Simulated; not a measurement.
# Ni4Na4Te4, PBE: a self-consistent calculation at fixed positions

Program: an electronic-structure code (development build), plane waves with its own PAW datasets. The cell is disordered. It was generated, and needn't be a real material.

## Input

Lengths are in Å, energies in eV and positions fractional. Keys for the starting density, mixing and convergence are left out.

```yaml
crystal:
  lattice:
    - [7.659746, 1.076371, 0.46539]
    - [-0.751987, 6.487741, 0.951455]
    - [-0.45239, 0.010166, 5.627818]
  atoms:
    - { symbol: Ni, position: [0.720139, 0.259803, 0.652551] }
    - { symbol: Ni, position: [0.328169, 0.196305, 0.87364] }
    - { symbol: Ni, position: [0.92799, 0.956258, 0.996337] }
    - { symbol: Ni, position: [0.671914, 0.196616, 0.115521] }
    - { symbol: Na, position: [0.371487, 0.387538, 0.30036] }
    - { symbol: Na, position: [0.773804, 0.681723, 0.696895] }
    - { symbol: Na, position: [0.113213, 0.857132, 0.458791] }
    - { symbol: Na, position: [0.604175, 0.763094, 0.174188] }
    - { symbol: Te, position: [0.400322, 0.595122, 0.730139] }
    - { symbol: Te, position: [0.48884, 0.988867, 0.561112] }
    - { symbol: Te, position: [0.004833, 0.30341, 0.39579] }
    - { symbol: Te, position: [0.088284, 0.496036, 0.939076] }
kpoints:
  mp_grid: { grid: [3, 3, 3], shift: [0.5, 0.0, 0.0] }
magnetization:
  spin_polarized: false
scf:
  occupations: { method: fermi_dirac }
  lower_state_search: "off"
hamiltonian:
  pseudopotentials: { kind: paw }
  xc: pbe
basis:
  ecutwfc: 420
```

## Result

- Free energy: -57220.3548 eV per cell, -4768.3629 eV per atom (its zero depends on the PAW datasets)
- Energy extrapolated to zero smearing: -57220.1393 eV per cell
- Valence electrons: 172
- k-points at the start of the run: 14
- Spin: not polarised

Electrons near each atom are the smooth valence density's integral over a sphere (radii in Å: Ni 1.38, Na 1.40, Te 1.40). The spheres may overlap, only waves up to 11 Å⁻¹ are summed, and the values aren't ionic charges.

| Atom | Electrons |
|---|---|
| Ni 1 | 17.26 |
| Ni 2 | 17.25 |
| Ni 3 | 17.08 |
| Ni 4 | 17.13 |
| Na 5 | 8.41 |
| Na 6 | 8.39 |
| Na 7 | 8.29 |
| Na 8 | 8.30 |
| Te 9 | 14.21 |
| Te 10 | 14.21 |
| Te 11 | 14.08 |
| Te 12 | 14.14 |

Long-wave Fourier components of the smooth valence density, as its integral over the cell times exp(-iG·r), in electrons:

| h k l | d, Å | Re | Im |
|---|---|---|---|
| 1 0 0 | 7.743 | -8.18 | 8.65 |
| 0 1 0 | 6.517 | 6.31 | -32.2 |
| 0 0 1 | 5.576 | 9.43 | 20.7 |
| 1 1 0 | 5.077 | 2.75 | 21.6 |
| 1 -1 0 | 4.900 | -9.60 | 11.1 |
| 0 1 1 | 4.605 | -0.28 | -11.0 |
| 1 0 -1 | 4.578 | 4.18 | 11.6 |
| 1 0 1 | 4.473 | 17.0 | -9.70 |
| 1 1 1 | 3.967 | -3.99 | 25.6 |
| 1 -1 -1 | 3.949 | 10.1 | 2.89 |
| 0 1 -1 | 3.945 | 7.07 | 2.67 |
| 2 0 0 | 3.871 | 5.28 | 3.11 |
| 1 1 -1 | 3.572 | -4.19 | 31.1 |
| 1 -1 1 | 3.461 | 30.8 | 1.26 |

This state isn't known to be the ground state.
